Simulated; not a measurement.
# OAl2Si2, r2SCAN: a self-consistent calculation at fixed positions

Program: an electronic-structure code (development build), plane waves with its own PAW datasets. The cell is a known structure type with other elements put in, at an estimated volume. It was generated, and needn't be a real material.

## Input

Lengths are in Å, energies in eV and positions fractional. Keys for the starting density, mixing and convergence are left out.

```yaml
crystal:
  lattice:
    - [3.839358, 0.0, 0.0]
    - [-1.919679, 3.324983, 0.0]
    - [0.0, 0.0, 6.14279]
  atoms:
    - { symbol: O, position: [0.0, 0.0, 0.0] }
    - { symbol: Al, position: [0.3333, 0.6667, 0.6418] }
    - { symbol: Al, position: [0.6667, 0.3333, 0.3582] }
    - { symbol: Si, position: [0.3333, 0.6667, 0.2643] }
    - { symbol: Si, position: [0.6667, 0.3333, 0.7357] }
kpoints:
  mp_grid: { grid: [5, 5, 3], shift: [0.0, 0.0, 0.0] }
magnetization:
  spin_polarized: false
scf:
  occupations: { method: fermi_dirac, width: 0.0344 }
  lower_state_search: "off"
hamiltonian:
  pseudopotentials: { kind: paw }
  xc: r2scan
basis:
  ecutwfc: 500
```

## Result

- Free energy: -2920.8093 eV per cell, -584.1619 eV per atom (its zero depends on the PAW datasets)
- Energy extrapolated to zero smearing: -2920.8023 eV per cell
- Valence electrons: 20
- k-points at the start of the run: 24
- Spin: not polarised

Electrons near each atom are the smooth valence density's integral over a sphere (radii in Å: O 0.95, Al 1.40, Si 1.40). The spheres may overlap, only waves up to 11 Å⁻¹ are summed, and the values aren't ionic charges.

| Atom | Electrons |
|---|---|
| O 1 | 5.33 |
| Al 2 | 2.68 |
| Al 3 | 2.68 |
| Si 4 | 3.56 |
| Si 5 | 3.56 |

Long-wave Fourier components of the smooth valence density, as its integral over the cell times exp(-iG·r), in electrons:

| h k l | d, Å | Re | Im |
|---|---|---|---|
| 0 0 1 | 6.143 | 2.52 | 0.00 |
| 1 0 0 | 3.325 | 2.57 | 0.00 |
| 0 1 0 | 3.325 | 2.57 | 0.00 |
| 1 -1 0 | 3.325 | 2.57 | 0.00 |
| 0 0 2 | 3.071 | 2.04 | 0.00 |
| 1 0 1 | 2.924 | 3.79 | 0.00 |
| 1 0 -1 | 2.924 | 6.00 | 0.00 |
| 0 1 1 | 2.924 | 6.00 | 0.00 |
| 0 1 -1 | 2.924 | 3.79 | 0.00 |
| 1 -1 1 | 2.924 | 6.00 | 0.00 |
| 1 -1 -1 | 2.924 | 3.79 | 0.00 |
| 0 1 2 | 2.256 | 3.38 | 0.00 |
| 0 1 -2 | 2.256 | 3.95 | 0.00 |
| 1 0 2 | 2.256 | 3.95 | 0.00 |

This state isn't known to be the ground state.
